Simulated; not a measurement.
# Se3S4Rb2, revPBE: a self-consistent calculation at fixed positions

Program: an electronic-structure code (development build), plane waves with its own PAW datasets. The cell is a crystal's, with a point defect. It was generated, and needn't be a real material.

## Input

Lengths are in Å, energies in eV and positions fractional. Keys for the starting density, mixing and convergence are left out.

```yaml
crystal:
  lattice:
    - [6.202982, 3.451249, -0.262938]
    - [-2.053854, 3.427335, 0.018334]
    - [1.800824, 1.036526, 8.018543]
  atoms:
    - { symbol: Se, position: [0.000392, 0.503275, 0.495766] }
    - { symbol: Se, position: [0.492498, 0.973757, 0.507117] }
    - { symbol: S, position: [0.269032, 0.542953, 0.6903] }
    - { symbol: S, position: [0.778629, 0.009638, 0.687697] }
    - { symbol: S, position: [0.228171, 0.010939, 0.312344] }
    - { symbol: S, position: [0.734292, 0.491091, 0.321089] }
    - { symbol: Rb, position: [0.987657, 0.003714, 0.00129] }
    - { symbol: Rb, position: [0.494635, 0.500075, 0.999144] }
    - { symbol: Se, position: [0.190097, 0.034646, 0.602547] }
kpoints:
  mp_grid: { grid: [3, 5, 3], shift: [0.0, 0.0, 0.5] }
magnetization:
  spin_polarized: false
scf:
  occupations: { method: fermi_dirac }
  lower_state_search: "off"
hamiltonian:
  pseudopotentials: { kind: paw }
  xc: revpbe
total_charge: 2
basis:
  ecutwfc: 420
```

## Result

- Free energy: -26592.5142 eV per cell, -2954.7238 eV per atom (its zero depends on the PAW datasets)
- Energy extrapolated to zero smearing: -26592.4250 eV per cell
- Valence electrons: 88
- k-points at the start of the run: 23
- Spin: not polarised

Electrons near each atom are the smooth valence density's integral over a sphere (radii in Å: Se 1.40, S 1.32, Rb 1.40). The spheres may overlap, only waves up to 11 Å⁻¹ are summed, and the values aren't ionic charges.

| Atom | Electrons |
|---|---|
| Se 1 | 14.61 |
| Se 2 | 14.90 |
| S 3 | 5.46 |
| S 4 | 4.97 |
| S 5 | 5.10 |
| S 6 | 4.94 |
| Rb 7 | 7.44 |
| Rb 8 | 7.42 |
| Se 9 | 15.61 |

Long-wave Fourier components of the smooth valence density, as its integral over the cell times exp(-iG·r), in electrons:

| h k l | d, Å | Re | Im |
|---|---|---|---|
| 0 0 1 | 8.090 | -34.6 | 9.31 |
| 1 0 0 | 6.934 | 5.86 | -13.8 |
| 1 0 1 | 5.932 | 3.54 | 13.3 |
| 1 0 -1 | 4.781 | -11.5 | 8.57 |
| 0 0 2 | 4.045 | 29.0 | -12.1 |
| 0 1 0 | 3.994 | 12.1 | -0.20 |
| 1 0 2 | 3.875 | -10.3 | -6.06 |
| 0 1 1 | 3.591 | -8.64 | 7.39 |
| 0 1 -1 | 3.571 | -9.47 | -8.05 |
| 1 -1 0 | 3.511 | -6.12 | -7.83 |
| 2 0 1 | 3.468 | -0.17 | 1.46 |
| 2 0 0 | 3.467 | 12.2 | -5.43 |
| 1 1 0 | 3.412 | -8.61 | -13.4 |
| 1 -1 1 | 3.349 | 21.4 | 10.2 |

This state isn't known to be the ground state.
